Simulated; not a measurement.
# PrCs2Cd2Se6, PBE: a self-consistent calculation at fixed positions

Program: an electronic-structure code (development build), plane waves with its own PAW datasets. The cell is a crystal's, with a point defect. It was generated, and needn't be a real material.

## Input

Lengths are in Å, energies in eV and positions fractional. Keys for the starting density, mixing and convergence are left out.

```yaml
crystal:
  lattice:
    - [4.184024, 0.000578, -0.055547]
    - [2.090967, -7.872373, -0.128655]
    - [0.14472, -0.1454, -11.411617]
  atoms:
    - { symbol: Pr, position: [0.963537, 0.003328, 0.501165] }
    - { symbol: Cs, position: [0.758014, 0.523058, 0.761318] }
    - { symbol: Cs, position: [0.245791, 0.475709, 0.237538] }
    - { symbol: Cd, position: [0.449117, 0.093417, 0.73969] }
    - { symbol: Cd, position: [0.585089, 0.897694, 0.253982] }
    - { symbol: Se, position: [0.092387, 0.852361, 0.740218] }
    - { symbol: Se, position: [0.963834, 0.11432, 0.247554] }
    - { symbol: Se, position: [0.368083, 0.257359, 0.950322] }
    - { symbol: Se, position: [0.627207, 0.751382, 0.454173] }
    - { symbol: Se, position: [0.592171, 0.759611, 0.061373] }
    - { symbol: Se, position: [0.362802, 0.251598, 0.556926] }
kpoints:
  mp_grid: { grid: [5, 3, 2], shift: [0.5, 0.0, 0.0] }
magnetization:
  spin_polarized: false
scf:
  occupations: { method: fermi_dirac }
  lower_state_search: "off"
hamiltonian:
  pseudopotentials: { kind: paw }
  xc: pbe
basis:
  ecutwfc: 420
```

## Result

- Free energy: -67607.4938 eV per cell, -6146.1358 eV per atom (its zero depends on the PAW datasets)
- Energy extrapolated to zero smearing: -67607.2313 eV per cell
- Valence electrons: 167
- k-points at the start of the run: 16
- Spin: not polarised

Electrons near each atom are the smooth valence density's integral over a sphere (radii in Å: Pr 1.40, Cs 1.40, Cd 1.40, Se 1.40). The spheres may overlap, only waves up to 11 Å⁻¹ are summed, and the values aren't ionic charges.

| Atom | Electrons |
|---|---|
| Pr 1 | 10.36 |
| Cs 2 | 6.70 |
| Cs 3 | 6.69 |
| Cd 4 | 18.78 |
| Cd 5 | 18.87 |
| Se 6 | 14.94 |
| Se 7 | 14.97 |
| Se 8 | 14.70 |
| Se 9 | 15.04 |
| Se 10 | 14.79 |
| Se 11 | 15.12 |

Long-wave Fourier components of the smooth valence density, as its integral over the cell times exp(-iG·r), in electrons:

| h k l | d, Å | Re | Im |
|---|---|---|---|
| 0 0 1 | 11.406 | -13.5 | -0.01 |
| 0 1 0 | 7.871 | 47.5 | 2.72 |
| 0 1 1 | 6.557 | 3.77 | -3.29 |
| 0 1 -1 | 6.402 | -29.5 | 1.28 |
| 0 0 2 | 5.703 | -21.5 | -7.01 |
| 0 1 2 | 4.675 | -25.4 | -6.19 |
| 0 1 -2 | 4.563 | -25.9 | 0.30 |
| 1 0 0 | 4.043 | -33.9 | -2.23 |
| 1 1 0 | 4.042 | -37.1 | 0.84 |
| 0 2 0 | 3.935 | -25.5 | 3.11 |
| 1 1 1 | 3.848 | -23.3 | -1.83 |
| 1 0 1 | 3.833 | 16.7 | -5.21 |
| 0 0 3 | 3.802 | -5.04 | 0.73 |
| 1 0 -1 | 3.789 | -32.6 | -1.29 |

This state isn't known to be the ground state.
